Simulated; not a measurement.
# Sb2I6, r2SCAN: a self-consistent calculation at fixed positions

Program: an electronic-structure code (development build), plane waves with its own PAW datasets. The cell is strained, with displaced atoms. It was generated, and needn't be a real material.

## Input

Lengths are in Å, energies in eV and positions fractional. Keys for the starting density, mixing and convergence are left out.

```yaml
crystal:
  lattice:
    - [3.750202, 6.50972, -0.00525]
    - [-3.750076, 6.509647, 0.0057]
    - [-0.01024, -4.339547, 7.020226]
  atoms:
    - { symbol: Sb, position: [0.178788, 0.202446, 0.535379] }
    - { symbol: Sb, position: [0.807075, 0.822164, 0.442907] }
    - { symbol: I, position: [0.452903, 0.087767, 0.236652] }
    - { symbol: I, position: [0.727911, 0.41939, 0.221693] }
    - { symbol: I, position: [0.081498, 0.744194, 0.243633] }
    - { symbol: I, position: [0.598069, 0.924238, 0.792877] }
    - { symbol: I, position: [0.271264, 0.586904, 0.763149] }
    - { symbol: I, position: [0.906593, 0.260453, 0.750982] }
kpoints:
  mp_grid: { grid: [3, 3, 3], shift: [0.0, 0.0, 0.0] }
magnetization:
  spin_polarized: false
scf:
  occupations: { method: fermi_dirac }
  lower_state_search: "off"
hamiltonian:
  pseudopotentials: { kind: paw }
  xc: r2scan
basis:
  ecutwfc: 500
```

## Result

- Free energy: -58168.8877 eV per cell, -7271.1110 eV per atom (its zero depends on the PAW datasets)
- Energy extrapolated to zero smearing: -58168.8876 eV per cell
- Valence electrons: 132
- k-points at the start of the run: 14
- Spin: not polarised

Electrons near each atom are the smooth valence density's integral over a sphere (radii in Å: Sb 1.40, I 1.40). The spheres may overlap, only waves up to 11 Å⁻¹ are summed, and the values aren't ionic charges.

| Atom | Electrons |
|---|---|
| Sb 1 | 12.71 |
| Sb 2 | 12.83 |
| I 3 | 15.06 |
| I 4 | 15.03 |
| I 5 | 15.05 |
| I 6 | 15.01 |
| I 7 | 15.04 |
| I 8 | 15.02 |

Long-wave Fourier components of the smooth valence density, as the integral over the cell of the density times exp(-iG·r), in electrons:

| h k l | d, Å | Re | Im |
|---|---|---|---|
| 0 0 1 | 7.020 | -15.2 | -1.90 |
| 1 1 -1 | 6.219 | 5.06 | -2.27 |
| 0 1 0 | 6.215 | 7.97 | -1.12 |
| 1 0 0 | 6.206 | 4.93 | 5.67 |
| 1 1 0 | 5.537 | -14.1 | 6.20 |
| 1 0 -1 | 5.537 | -20.8 | 1.49 |
| 0 1 -1 | 5.524 | -14.3 | 3.27 |
| 0 1 1 | 4.096 | -0.29 | 0.72 |
| 1 1 -2 | 4.094 | -4.04 | 1.75 |
| 1 0 1 | 4.086 | -5.07 | 3.90 |
| 2 1 -1 | 3.756 | -10.9 | 0.61 |
| 1 2 -1 | 3.756 | -18.5 | -0.22 |
| 1 -1 0 | 3.750 | -15.5 | 3.22 |
| 1 0 -2 | 3.539 | 17.2 | -0.72 |

This state isn't known to be the ground state.
